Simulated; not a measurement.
# Si2Ni2Ce, r2SCAN: a self-consistent calculation at fixed positions

Program: an electronic-structure code (development build), plane waves with its own PAW datasets. The cell is strained, with displaced atoms. It was generated, and needn't be a real material.

## Input

Lengths are in Å, energies in eV and positions fractional. Keys for the starting density, mixing and convergence are left out.

```yaml
crystal:
  lattice:
    - [0.002436, 4.066281, -0.017652]
    - [4.121083, 0.002436, 0.042509]
    - [2.011297, 2.055313, -4.832561]
  atoms:
    - { symbol: Si, position: [0.397434, 0.360009, 0.24274] }
    - { symbol: Si, position: [0.636845, 0.636289, 0.727253] }
    - { symbol: Ni, position: [0.708005, 0.250792, 0.490994] }
    - { symbol: Ni, position: [0.246264, 0.757473, 0.497173] }
    - { symbol: Ce, position: [0.988389, 0.0335, 0.98045] }
kpoints:
  mp_grid: { grid: [5, 5, 4], shift: [0.5, 0.0, 0.0] }
magnetization:
  spin_polarized: false
scf:
  occupations: { method: fermi_dirac }
  lower_state_search: standard
hamiltonian:
  pseudopotentials: { kind: paw }
  xc: r2scan
basis:
  ecutwfc: 500
```

## Result

- Free energy: -19562.0922 eV per cell, -3912.4184 eV per atom (its zero depends on the PAW datasets)
- Energy extrapolated to zero smearing: -19561.9987 eV per cell
- Valence electrons: 56
- k-points at the start of the run: 51
- Spin: not polarised

Electrons near each atom are the smooth valence density's integral over a sphere (radii in Å: Si 1.40, Ni 1.38, Ce 1.40). The spheres may overlap, only waves up to 11 Å⁻¹ are summed, and the values aren't ionic charges.

| Atom | Electrons |
|---|---|
| Si 1 | 3.69 |
| Si 2 | 3.65 |
| Ni 3 | 17.95 |
| Ni 4 | 17.90 |
| Ce 5 | 9.31 |

Long-wave Fourier components of the smooth valence density, as its integral over the cell times exp(-iG·r), in electrons:

| h k l | d, Å | Re | Im |
|---|---|---|---|
| 0 0 1 | 4.844 | -24.4 | -0.22 |
| 0 1 0 | 3.820 | 4.47 | -1.41 |
| 0 1 1 | 3.764 | 2.39 | -0.87 |
| 1 0 1 | 3.761 | 7.94 | 2.04 |
| 1 0 0 | 3.738 | 0.03 | 0.24 |
| 1 1 1 | 2.896 | -20.1 | -4.20 |
| 1 -1 0 | 2.892 | -20.5 | -3.63 |
| 0 1 -1 | 2.568 | 4.04 | -1.15 |
| 1 0 2 | 2.540 | 0.07 | 0.20 |
| 1 0 -1 | 2.518 | 6.35 | -0.06 |
| 0 1 2 | 2.517 | 5.37 | 0.33 |
| 1 -1 1 | 2.506 | 26.6 | 6.29 |
| 1 1 0 | 2.495 | 27.2 | 2.49 |
| 1 1 2 | 2.477 | 26.6 | 4.94 |

This state isn't known to be the ground state.
